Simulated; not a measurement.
# P4W2, PBEsol +U: a self-consistent calculation at fixed positions

Program: an electronic-structure code (development build), plane waves with its own PAW datasets. The cell is a crystal's, with a point defect. It was generated, and needn't be a real material.

## Input

Lengths are in Å, energies in eV and positions fractional. Keys for the starting density, mixing and convergence are left out.

```yaml
crystal:
  lattice:
    - [-0.074269, 3.244691, 0.009722]
    - [4.207182, -1.721981, -0.074629]
    - [-0.507908, 1.616179, -6.439275]
  atoms:
    - { symbol: P, position: [0.123095, 0.261877, 0.962358] }
    - { symbol: P, position: [0.848339, 0.767783, 0.031132] }
    - { symbol: P, position: [0.621492, 0.793275, 0.587943] }
    - { symbol: W, position: [0.375133, 0.190181, 0.394893], spin: 1, spin_axis: [0.1585, -0.57442, -0.80307] }
    - { symbol: W, position: [0.870966, 0.379765, 0.692206], spin: 1, spin_axis: [-0.34642, 0.19299, 0.91801] }
    - { symbol: P, position: [0.133356, 0.590734, 0.273277] }
kpoints:
  mp_grid: { grid: [6, 4, 3], shift: [0.5, 0.0, 0.0] }
magnetization:
  noncollinear: true
  spin_orbit: false
scf:
  occupations: { method: gaussian, width: 0.1695 }
hamiltonian:
  pseudopotentials: { kind: paw }
  xc: pbesol
  hubbard:
    projectors: all-electron-ortho-atomic
    sites: [{ species: W, l: d, u_eff: 3.18 }]
basis:
  ecutwfc: 420
```

## Result

- Free energy: -23464.0812 eV per cell, -3910.6802 eV per atom (its zero depends on the PAW datasets)
- Energy extrapolated to zero smearing: -23464.0624 eV per cell
- Valence electrons: 48
- k-points at the start of the run: 72
- Spin: spinor wavefunctions, with every site's spin moment under 0.01 μB

Electrons near each atom are the smooth valence density's integral over a sphere (radii in Å: P 1.39, W 1.40). The spheres may overlap, only waves up to 11 Å⁻¹ are summed, and the values aren't ionic charges.

| Atom | Electrons |
|---|---|
| P 1 | 5.07 |
| P 2 | 4.84 |
| P 3 | 4.95 |
| W 4 | 12.75 |
| W 5 | 12.94 |
| P 6 | 5.12 |

Eigenvalues of the Hubbard occupation matrices (spin and orbital together):

- W 4 5d: 0.38 0.38 0.45 0.45 0.50 0.50 0.61 0.61 0.68 0.68
- W 5 5d: 0.41 0.41 0.48 0.48 0.51 0.51 0.60 0.60 0.62 0.62

Long-wave Fourier components of the smooth valence density, as its integral over the cell times exp(-iG·r), in electrons:

| h k l | d, Å | Re | Im |
|---|---|---|---|
| 0 0 1 | 6.451 | -9.95 | 2.22 |
| 0 1 0 | 4.161 | -5.11 | -11.5 |
| 0 1 -1 | 3.590 | -2.15 | 12.1 |
| 0 1 1 | 3.410 | 1.28 | 0.79 |
| 0 0 2 | 3.225 | -1.34 | 1.41 |
| 1 -1 1 | 2.998 | -2.17 | -2.06 |
| 1 -1 0 | 2.976 | -2.61 | -4.59 |
| 1 0 0 | 2.914 | 1.98 | 0.25 |
| 1 0 1 | 2.882 | -3.93 | 7.58 |
| 0 1 -2 | 2.622 | 0.49 | -2.95 |
| 1 -1 2 | 2.518 | 12.9 | 4.59 |
| 0 1 2 | 2.482 | 8.84 | 5.64 |
| 1 -1 -1 | 2.480 | 4.86 | 9.30 |
| 1 0 -1 | 2.475 | 10.7 | -3.75 |

This state isn't known to be the ground state.
